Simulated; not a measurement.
# Ti2As2Te2, PBE: a self-consistent calculation at fixed positions

Program: an electronic-structure code (development build), plane waves with its own PAW datasets. The cell is strained, with displaced atoms. It was generated, and needn't be a real material.

## Input

Lengths are in Å, energies in eV and positions fractional. Keys for the starting density, mixing and convergence are left out.

```yaml
crystal:
  lattice:
    - [0.033968, 5.330343, 0.187551]
    - [3.613575, 0.023122, -0.009007]
    - [1.839898, 2.448166, -6.254159]
  atoms:
    - { symbol: Ti, position: [0.135492, 0.611109, 0.778623] }
    - { symbol: Ti, position: [0.866739, 0.381395, 0.248126] }
    - { symbol: As, position: [0.255799, 0.986271, 0.006109] }
    - { symbol: As, position: [0.757831, 0.980644, 0.007412] }
    - { symbol: Te, position: [0.306894, 0.297207, 0.415331] }
    - { symbol: Te, position: [0.710163, 0.719625, 0.583576] }
kpoints:
  mp_grid: { grid: [4, 5, 3], shift: [0.5, 0.5, 0.0] }
magnetization:
  spin_polarized: false
scf:
  occupations: { method: fermi_dirac }
  lower_state_search: "off"
hamiltonian:
  pseudopotentials: { kind: paw }
  xc: pbe
basis:
  ecutwfc: 420
```

## Result

- Free energy: -28675.4156 eV per cell, -4779.2359 eV per atom (its zero depends on the PAW datasets)
- Energy extrapolated to zero smearing: -28675.3964 eV per cell
- Valence electrons: 86
- k-points at the start of the run: 30
- Spin: not polarised

Electrons near each atom are the smooth valence density's integral over a sphere (radii in Å: Ti 1.40, As 1.40, Te 1.40). The spheres may overlap, only waves up to 11 Å⁻¹ are summed, and the values aren't ionic charges.

| Atom | Electrons |
|---|---|
| Ti 1 | 10.92 |
| Ti 2 | 10.98 |
| As 3 | 14.16 |
| As 4 | 14.17 |
| Te 5 | 14.15 |
| Te 6 | 14.18 |

Long-wave Fourier components of the smooth valence density, as its integral over the cell times exp(-iG·r), in electrons:

| h k l | d, Å | Re | Im |
|---|---|---|---|
| 0 0 1 | 6.331 | 4.96 | -1.40 |
| 1 0 0 | 5.034 | 5.48 | 0.33 |
| 1 0 1 | 4.785 | 10.1 | -1.16 |
| 0 1 1 | 3.480 | 4.14 | 2.37 |
| 0 1 0 | 3.469 | 4.54 | 2.25 |
| 1 0 -1 | 3.428 | 4.57 | -1.73 |
| 1 0 2 | 3.198 | 6.24 | 0.67 |
| 0 0 2 | 3.166 | 15.7 | 0.81 |
| 1 1 1 | 3.007 | 4.10 | -0.94 |
| 1 -1 0 | 2.971 | 4.77 | 0.33 |
| 1 1 0 | 2.755 | -15.0 | 1.56 |
| 0 1 2 | 2.753 | 39.6 | -1.40 |
| 0 1 -1 | 2.737 | 38.4 | 2.92 |
| 1 -1 -1 | 2.737 | -13.6 | 0.01 |

This state isn't known to be the ground state.
